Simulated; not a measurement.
# Sr4Li4Sb4, r2SCAN: a self-consistent calculation at fixed positions

Program: an electronic-structure code (development build), plane waves with its own PAW datasets. The cell matches entry 1528545 of the Crystallography Open Database, at 1.049 times its volume per atom.

## Input

Lengths are in Å, energies in eV and positions fractional. Keys for the starting density, mixing and convergence are left out.

```yaml
crystal:
  lattice:
    - [8.173005, 0.0, 0.0]
    - [0.0, 4.893784, 0.0]
    - [0.0, 0.0, 8.590719]
  atoms:
    - { symbol: Sr, position: [0.0034, 0.25, 0.2909] }
    - { symbol: Sr, position: [0.4966, 0.75, 0.7909] }
    - { symbol: Sr, position: [0.5034, 0.25, 0.2091] }
    - { symbol: Sr, position: [0.9966, 0.75, 0.7091] }
    - { symbol: Li, position: [0.339, 0.75, 0.4243] }
    - { symbol: Li, position: [0.161, 0.25, 0.9243] }
    - { symbol: Li, position: [0.839, 0.75, 0.0757] }
    - { symbol: Li, position: [0.661, 0.25, 0.5757] }
    - { symbol: Sb, position: [0.2752, 0.25, 0.5927] }
    - { symbol: Sb, position: [0.2248, 0.75, 0.0927] }
    - { symbol: Sb, position: [0.7752, 0.25, 0.9073] }
    - { symbol: Sb, position: [0.7248, 0.75, 0.4073] }
kpoints:
  mp_grid: { grid: [3, 4, 2], shift: [0.0, 0.0, 0.5] }
magnetization:
  spin_polarized: false
scf:
  occupations: { method: fermi_dirac }
  lower_state_search: "off"
hamiltonian:
  pseudopotentials: { kind: paw }
  xc: r2scan
basis:
  ecutwfc: 500
```

## Result

- Free energy: -41051.1174 eV per cell, -3420.9265 eV per atom (its zero depends on the PAW datasets)
- Energy extrapolated to zero smearing: -41051.1172 eV per cell
- Valence electrons: 112
- k-points at the start of the run: 6
- Spin: not polarised

Electrons near each atom are the smooth valence density's integral over a sphere (radii in Å: Sr 1.40, Li 1.40, Sb 1.40). The spheres may overlap, only waves up to 11 Å⁻¹ are summed, and the values aren't ionic charges.

| Atom | Electrons |
|---|---|
| Sr 1 | 7.98 |
| Sr 2 | 7.98 |
| Sr 3 | 7.98 |
| Sr 4 | 7.98 |
| Li 5 | 2.58 |
| Li 6 | 2.58 |
| Li 7 | 2.58 |
| Li 8 | 2.58 |
| Sb 9 | 13.21 |
| Sb 10 | 13.21 |
| Sb 11 | 13.21 |
| Sb 12 | 13.21 |

Long-wave Fourier components of the smooth valence density, as the integral over the cell of the density times exp(-iG·r), in electrons:

| h k l | d, Å | Re | Im |
|---|---|---|---|
| 1 0 1 | 5.921 | 3.71 | 0.00 |
| 1 0 -1 | 5.921 | 3.71 | 0.00 |
| 0 0 2 | 4.295 | 0.86 | 0.00 |
| 0 1 1 | 4.252 | 4.51 | 0.00 |
| 0 1 -1 | 4.252 | -4.51 | 0.00 |
| 2 0 0 | 4.087 | -21.5 | 0.00 |
| 1 0 2 | 3.802 | -32.8 | 0.00 |
| 1 0 -2 | 3.802 | 32.8 | 0.00 |
| 1 1 1 | 3.772 | 29.0 | 0.00 |
| 1 1 -1 | 3.772 | 29.0 | 0.00 |
| 1 -1 1 | 3.772 | -29.0 | 0.00 |
| 1 -1 -1 | 3.772 | -29.0 | 0.00 |
| 2 0 1 | 3.690 | -4.77 | 0.00 |
| 2 0 -1 | 3.690 | 4.77 | 0.00 |

This state isn't known to be the ground state.
